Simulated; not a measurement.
# B4W4Co4, r2SCAN +U: a self-consistent calculation at fixed positions

Program: an electronic-structure code (development build), plane waves with its own PAW datasets. The cell is a slab in vacuum. It was generated, and needn't be a real material.

## Input

Lengths are in Å, energies in eV and positions fractional. Keys for the starting density, mixing and convergence are left out.

```yaml
crystal:
  lattice:
    - [5.779861, 0.0, 0.0]
    - [-0.004187, -7.387101, 0.0]
    - [0.0, 0.0, 19.14805771]
  atoms:
    - { symbol: B, position: [0.765104, 0.651251, 0.44503654] }
    - { symbol: B, position: [0.740793, 0.143591, 0.44390925] }
    - { symbol: B, position: [0.277518, 0.041326, 0.55609075] }
    - { symbol: B, position: [0.229535, 0.537873, 0.55408408] }
    - { symbol: W, position: [0.026485, 0.283638, 0.51047937] }
    - { symbol: W, position: [0.479568, 0.786841, 0.51173629] }
    - { symbol: W, position: [0.516325, 0.399099, 0.48709834] }
    - { symbol: W, position: [0.974455, 0.89863, 0.49117782] }
    - { symbol: Co, position: [0.1465, 0.597361, 0.45370403] }
    - { symbol: Co, position: [0.349145, 0.101486, 0.45449787] }
    - { symbol: Co, position: [0.628087, 0.082421, 0.542151] }
    - { symbol: Co, position: [0.871011, 0.594615, 0.54641492] }
kpoints:
  mp_grid: { grid: [3, 3, 1], shift: [0.0, 0.0, 0.0] }
magnetization:
  spin_polarized: false
scf:
  occupations: { method: methfessel_paxton, width: 0.1907 }
  lower_state_search: "off"
hamiltonian:
  pseudopotentials: { kind: paw }
  xc: r2scan
  hubbard:
    projectors: all-electron-ortho-atomic
    sites: [{ species: Co, l: d, u_eff: 1.7 }]
efield:
  axis: 3
  dipole_correction: true
  amplitude: -0.292
basis:
  ecutwfc: 500
```

## Result

- Free energy: -62718.0554 eV per cell, -5226.5046 eV per atom (its zero depends on the PAW datasets)
- Energy extrapolated to zero smearing: -62718.0515 eV per cell
- Valence electrons: 136
- k-points at the start of the run: 5
- Spin: not polarised

Electrons near each atom are the smooth valence density's integral over a sphere (radii in Å: B 1.15, W 1.40, Co 1.39). The spheres may overlap, only waves up to 11 Å⁻¹ are summed, and the values aren't ionic charges.

| Atom | Electrons |
|---|---|
| B 1 | 2.65 |
| B 2 | 2.64 |
| B 3 | 2.71 |
| B 4 | 2.72 |
| W 5 | 12.30 |
| W 6 | 12.32 |
| W 7 | 12.26 |
| W 8 | 12.31 |
| Co 9 | 16.90 |
| Co 10 | 16.95 |
| Co 11 | 17.08 |
| Co 12 | 16.90 |

Eigenvalues of the Hubbard occupation matrices (for one spin):

- Co 9 3d: 0.63 0.72 0.82 0.86 0.90
- Co 10 3d: 0.64 0.72 0.82 0.85 0.89
- Co 11 3d: 0.65 0.71 0.83 0.85 0.89
- Co 12 3d: 0.63 0.71 0.83 0.85 0.90

Long-wave Fourier components of the smooth valence density, as its integral over the cell times exp(-iG·r), in electrons:

| h k l | d, Å | Re | Im |
|---|---|---|---|
| 0 0 1 | 19.148 | -131 | -0.21 |
| 0 0 2 | 9.574 | 115 | 0.38 |
| 0 1 0 | 7.387 | 0.73 | 0.70 |
| 0 1 1 | 6.892 | -1.60 | -0.37 |
| 0 1 -1 | 6.892 | -0.03 | -0.84 |
| 0 0 3 | 6.383 | -93.3 | -0.46 |
| 0 1 2 | 5.849 | 2.50 | -0.13 |
| 0 1 -2 | 5.849 | -0.39 | 0.83 |
| 1 0 0 | 5.780 | 0.11 | -2.84 |
| 1 0 1 | 5.533 | -9.43 | 2.90 |
| 1 0 -1 | 5.533 | 9.35 | 2.43 |
| 1 0 2 | 4.948 | 17.8 | -2.58 |
| 1 0 -2 | 4.948 | -18.2 | -1.74 |
| 0 1 3 | 4.830 | -3.31 | 0.77 |

This state isn't known to be the ground state.
